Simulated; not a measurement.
# B2Co3Hf, PBE: a self-consistent calculation at fixed positions

Program: an electronic-structure code (development build), plane waves with its own PAW datasets. The cell is strained, with displaced atoms. It was generated, and needn't be a real material.

## Input

Lengths are in Å, energies in eV and positions fractional. Keys for the starting density, mixing and convergence are left out.

```yaml
crystal:
  lattice:
    - [2.547093, 4.283964, -0.063854]
    - [-2.455109, 4.230857, -0.074728]
    - [0.006821, -0.050188, 3.083789]
  atoms:
    - { symbol: B, position: [0.338896, 0.326355, 0.986056] }
    - { symbol: B, position: [0.673925, 0.652112, 0.006716] }
    - { symbol: Co, position: [0.49968, 0.48948, 0.502442] }
    - { symbol: Co, position: [0.49308, 0.993164, 0.483611] }
    - { symbol: Co, position: [0.990861, 0.497748, 0.493796] }
    - { symbol: Hf, position: [0.006888, 0.995259, 0.993622] }
kpoints:
  mp_grid: { grid: [4, 4, 6], shift: [0.5, 0.5, 0.0] }
magnetization:
  spin_polarized: false
scf:
  occupations: { method: fermi_dirac }
  lower_state_search: "off"
hamiltonian:
  pseudopotentials: { kind: paw }
  xc: pbe
basis:
  ecutwfc: 420
```

## Result

- Free energy: -31414.8835 eV per cell, -5235.8139 eV per atom (its zero depends on the PAW datasets)
- Energy extrapolated to zero smearing: -31414.8353 eV per cell
- Valence electrons: 83
- k-points at the start of the run: 48
- Spin: not polarised

Electrons near each atom are the smooth valence density's integral over a sphere (radii in Å: B 1.15, Co 1.39, Hf 1.40). The spheres may overlap, only waves up to 11 Å⁻¹ are summed, and the values aren't ionic charges.

| Atom | Electrons |
|---|---|
| B 1 | 2.96 |
| B 2 | 2.99 |
| Co 3 | 17.41 |
| Co 4 | 17.37 |
| Co 5 | 17.35 |
| Hf 6 | 23.80 |

Long-wave Fourier components of the smooth valence density, as its integral over the cell times exp(-iG·r), in electrons:

| h k l | d, Å | Re | Im |
|---|---|---|---|
| 1 0 0 | 4.353 | 4.32 | -0.65 |
| 0 1 0 | 4.272 | 4.23 | -0.07 |
| 1 1 0 | 4.255 | 4.41 | -1.65 |
| 0 0 1 | 3.083 | -17.9 | -0.85 |
| 1 1 -1 | 2.536 | 25.9 | -1.61 |
| 1 0 -1 | 2.530 | 25.5 | -1.89 |
| 0 1 -1 | 2.524 | 25.4 | 1.13 |
| 1 0 1 | 2.501 | 25.5 | 0.38 |
| 1 -1 0 | 2.501 | 5.58 | -2.56 |
| 2 1 0 | 2.490 | 5.61 | -1.70 |
| 0 1 1 | 2.476 | 25.4 | 0.49 |
| 1 1 1 | 2.458 | 24.8 | 3.12 |
| 1 2 0 | 2.445 | 5.57 | -1.58 |
| 2 0 0 | 2.176 | 43.1 | 1.03 |

This state isn't known to be the ground state.
